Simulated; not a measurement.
# PbCs2F6, PBEsol: a self-consistent calculation at fixed positions

Program: an electronic-structure code (development build), plane waves with its own PAW datasets. The cell is a known structure type with other elements put in, then strained and with its atoms displaced. It was generated, and needn't be a real material.

## Input

Lengths are in Å, energies in eV and positions fractional. Keys for the starting density, mixing and convergence are left out.

```yaml
crystal:
  lattice:
    - [0.150775, 4.56578, 4.627406]
    - [4.538263, 0.091546, 4.686635]
    - [4.491248, 4.577993, 0.138562]
  atoms:
    - { symbol: Pb, position: [0.023002, 0.996705, 0.997004] }
    - { symbol: Cs, position: [0.24909, 0.254364, 0.248263] }
    - { symbol: Cs, position: [0.754527, 0.752621, 0.739098] }
    - { symbol: F, position: [0.791703, 0.198646, 0.196989] }
    - { symbol: F, position: [0.187994, 0.795052, 0.213953] }
    - { symbol: F, position: [0.204989, 0.791148, 0.806131] }
    - { symbol: F, position: [0.785749, 0.186756, 0.828446] }
    - { symbol: F, position: [0.208598, 0.203213, 0.796901] }
    - { symbol: F, position: [0.798947, 0.763798, 0.21591] }
kpoints:
  mp_grid: { grid: [4, 4, 4], shift: [0.0, 0.5, 0.5] }
magnetization:
  spin_polarized: false
scf:
  occupations: { method: fermi_dirac }
  lower_state_search: "off"
hamiltonian:
  pseudopotentials: { kind: paw }
  xc: pbesol
basis:
  ecutwfc: 420
```

## Result

- Free energy: -27728.0092 eV per cell, -3080.8899 eV per atom (its zero depends on the PAW datasets)
- Energy extrapolated to zero smearing: -27728.0092 eV per cell
- Valence electrons: 74
- k-points at the start of the run: 32
- Spin: not polarised

Electrons near each atom are the smooth valence density's integral over a sphere (radii in Å: Pb 1.40, Cs 1.40, F 0.96). The spheres may overlap, only waves up to 11 Å⁻¹ are summed, and the values aren't ionic charges.

| Atom | Electrons |
|---|---|
| Pb 1 | 14.68 |
| Cs 2 | 6.69 |
| Cs 3 | 6.69 |
| F 4 | 6.87 |
| F 5 | 6.91 |
| F 6 | 6.88 |
| F 7 | 6.82 |
| F 8 | 6.86 |
| F 9 | 6.71 |

Long-wave Fourier components of the smooth valence density, as its integral over the cell times exp(-iG·r), in electrons:

| h k l | d, Å | Re | Im |
|---|---|---|---|
| 1 1 1 | 5.362 | 22.7 | -0.71 |
| 0 1 0 | 5.219 | 21.2 | 0.89 |
| 0 0 1 | 5.149 | 22.6 | -0.67 |
| 1 0 0 | 5.127 | 21.8 | -1.12 |
| 1 1 0 | 4.584 | 13.3 | 0.56 |
| 1 0 1 | 4.525 | 14.9 | -1.84 |
| 0 1 1 | 4.435 | 14.7 | -0.18 |
| 1 2 1 | 3.259 | 6.88 | -2.14 |
| 2 1 1 | 3.247 | 6.84 | -2.47 |
| 1 1 2 | 3.204 | 8.66 | 0.55 |
| 0 1 -1 | 3.194 | 7.23 | -3.05 |
| 1 -1 0 | 3.132 | 6.82 | -2.65 |
| 1 0 -1 | 3.120 | 6.20 | 0.50 |
| 2 2 1 | 2.806 | 6.97 | -1.66 |

This state isn't known to be the ground state.
